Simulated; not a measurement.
# Mn2F4, LDA +U: a self-consistent calculation at fixed positions

Program: an electronic-structure code (development build), plane waves with its own PAW datasets. The cell is a known structure type with other elements put in, at an estimated volume. It was generated, and needn't be a real material.

## Input

Lengths are in Å, energies in eV and positions fractional. Keys for the starting density, mixing and convergence are left out.

```yaml
crystal:
  lattice:
    - [5.02062215, 0.0, 0.0]
    - [0.0, 5.02062215, 0.0]
    - [0.0, 0.0, 3.30031439]
  atoms:
    - { symbol: Mn, position: [0.0, 0.0, 0.0], spin: 5.0 }
    - { symbol: Mn, position: [0.5, 0.5, 0.5], spin: -5.0 }
    - { symbol: F, position: [0.304, 0.304, 0.0] }
    - { symbol: F, position: [0.696, 0.696, 0.0] }
    - { symbol: F, position: [0.804, 0.196, 0.5] }
    - { symbol: F, position: [0.196, 0.804, 0.5] }
kpoints:
  mp_grid: { grid: [4, 4, 5], shift: [0.5, 0.5, 0.0] }
magnetization:
  spin_polarized: true
scf:
  occupations: { method: fermi_dirac, width: 0.0345 }
hamiltonian:
  pseudopotentials: { kind: paw }
  xc: lda
  hubbard:
    projectors: all-electron-ortho-atomic
    sites: [{ species: Mn, l: d, u_eff: 3.77 }]
basis:
  ecutwfc: 420
```

## Result

- Free energy: -10857.7122 eV per cell, -1809.6187 eV per atom (its zero depends on the PAW datasets)
- Energy extrapolated to zero smearing: -10857.7122 eV per cell
- Valence electrons: 58
- k-points at the start of the run: 18
- Spin: collinear
- Total spin moment of the cell: about 0.0 μB

Electrons near each atom are the smooth valence density's integral over a sphere (radii in Å: Mn 1.40, F 0.96). The spheres may overlap, only waves up to 11 Å⁻¹ are summed, and the values aren't ionic charges. The spin moments are the program's own, from other spheres that don't overlap.

| Atom | Electrons | Spin moment, μB |
|---|---|---|
| Mn 1 | 13.97 | 4.26 |
| Mn 2 | 13.97 | -4.26 |
| F 3 | 6.69 | -0.02 |
| F 4 | 6.69 | -0.02 |
| F 5 | 6.69 | 0.02 |
| F 6 | 6.69 | 0.02 |

Long-wave Fourier components of the smooth valence density, as its integral over the cell times exp(-iG·r), in electrons:

| h k l | d, Å | Re | Im |
|---|---|---|---|
| 1 1 0 | 3.550 | 24.9 | 0.00 |
| 1 -1 0 | 3.550 | 24.9 | 0.00 |
| 0 1 1 | 2.758 | 12.6 | 0.00 |
| 0 1 -1 | 2.758 | 12.6 | 0.00 |
| 1 0 1 | 2.758 | 12.6 | 0.00 |
| 1 0 -1 | 2.758 | 12.6 | 0.00 |
| 0 2 0 | 2.510 | 3.25 | 0.00 |
| 2 0 0 | 2.510 | 3.25 | 0.00 |
| 1 1 1 | 2.417 | -16.9 | 0.00 |
| 1 1 -1 | 2.417 | -16.9 | 0.00 |
| 1 -1 1 | 2.417 | 16.9 | 0.00 |
| 1 -1 -1 | 2.417 | 16.9 | 0.00 |
| 1 2 0 | 2.245 | 10.6 | 0.00 |
| 1 -2 0 | 2.245 | -10.6 | 0.00 |

This state isn't known to be the ground state.
